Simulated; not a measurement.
# Rh3Pa, r2SCAN with spin-orbit coupling: a self-consistent calculation at fixed positions

Program: an electronic-structure code (development build), plane waves with its own PAW datasets. The cell is a known structure type with other elements put in, at an estimated volume. It was generated, and needn't be a real material.

## Input

Lengths are in Å, energies in eV and positions fractional. Keys for the starting density, mixing and convergence are left out.

```yaml
crystal:
  lattice:
    - [4.038655, 0.0, 0.0]
    - [0.0, 4.038655, 0.0]
    - [0.0, 0.0, 4.038655]
  atoms:
    - { symbol: Rh, position: [0.0, 0.5, 0.5] }
    - { symbol: Rh, position: [0.5, 0.0, 0.5] }
    - { symbol: Rh, position: [0.5, 0.5, 0.0] }
    - { symbol: Pa, position: [0.0, 0.0, 0.0] }
kpoints:
  mp_grid: { grid: [5, 5, 5], shift: [0.5, 0.5, 0.5] }
magnetization:
  noncollinear: true
  spin_orbit: true
scf:
  occupations: { method: fermi_dirac }
hamiltonian:
  pseudopotentials: { kind: paw_fr }
  xc: r2scan
basis:
  ecutwfc: 500
```

## Result

- Free energy: -32856.2095 eV per cell, -8214.0524 eV per atom (its zero depends on the PAW datasets)
- Energy extrapolated to zero smearing: -32856.1536 eV per cell
- Valence electrons: 64
- k-points at the start of the run: 10
- Spin: spinor wavefunctions, with every site's spin moment under 0.01 μB

Electrons near each atom are the smooth valence density's integral over a sphere (radii in Å: Rh 1.40, Pa 1.40). The spheres may overlap, only waves up to 11 Å⁻¹ are summed, and the values aren't ionic charges.

| Atom | Electrons |
|---|---|
| Rh 1 | 16.44 |
| Rh 2 | 16.44 |
| Rh 3 | 16.44 |
| Pa 4 | 9.88 |

Long-wave Fourier components of the smooth valence density, as its integral over the cell times exp(-iG·r), in electrons:

| h k l | d, Å | Re | Im |
|---|---|---|---|
| 0 0 1 | 4.039 | -5.91 | 0.00 |
| 0 1 0 | 4.039 | -5.91 | 0.00 |
| 1 0 0 | 4.039 | -5.91 | 0.00 |
| 0 1 1 | 2.856 | -6.06 | 0.00 |
| 0 1 -1 | 2.856 | -6.06 | 0.00 |
| 1 0 1 | 2.856 | -6.06 | 0.00 |
| 1 0 -1 | 2.856 | -6.06 | 0.00 |
| 1 1 0 | 2.856 | -6.06 | 0.00 |
| 1 -1 0 | 2.856 | -6.06 | 0.00 |
| 1 1 1 | 2.332 | 27.3 | 0.00 |
| 1 1 -1 | 2.332 | 27.3 | 0.00 |
| 1 -1 1 | 2.332 | 27.3 | 0.00 |
| 1 -1 -1 | 2.332 | 27.3 | 0.00 |
| 0 0 2 | 2.019 | 21.9 | 0.00 |

This state isn't known to be the ground state.
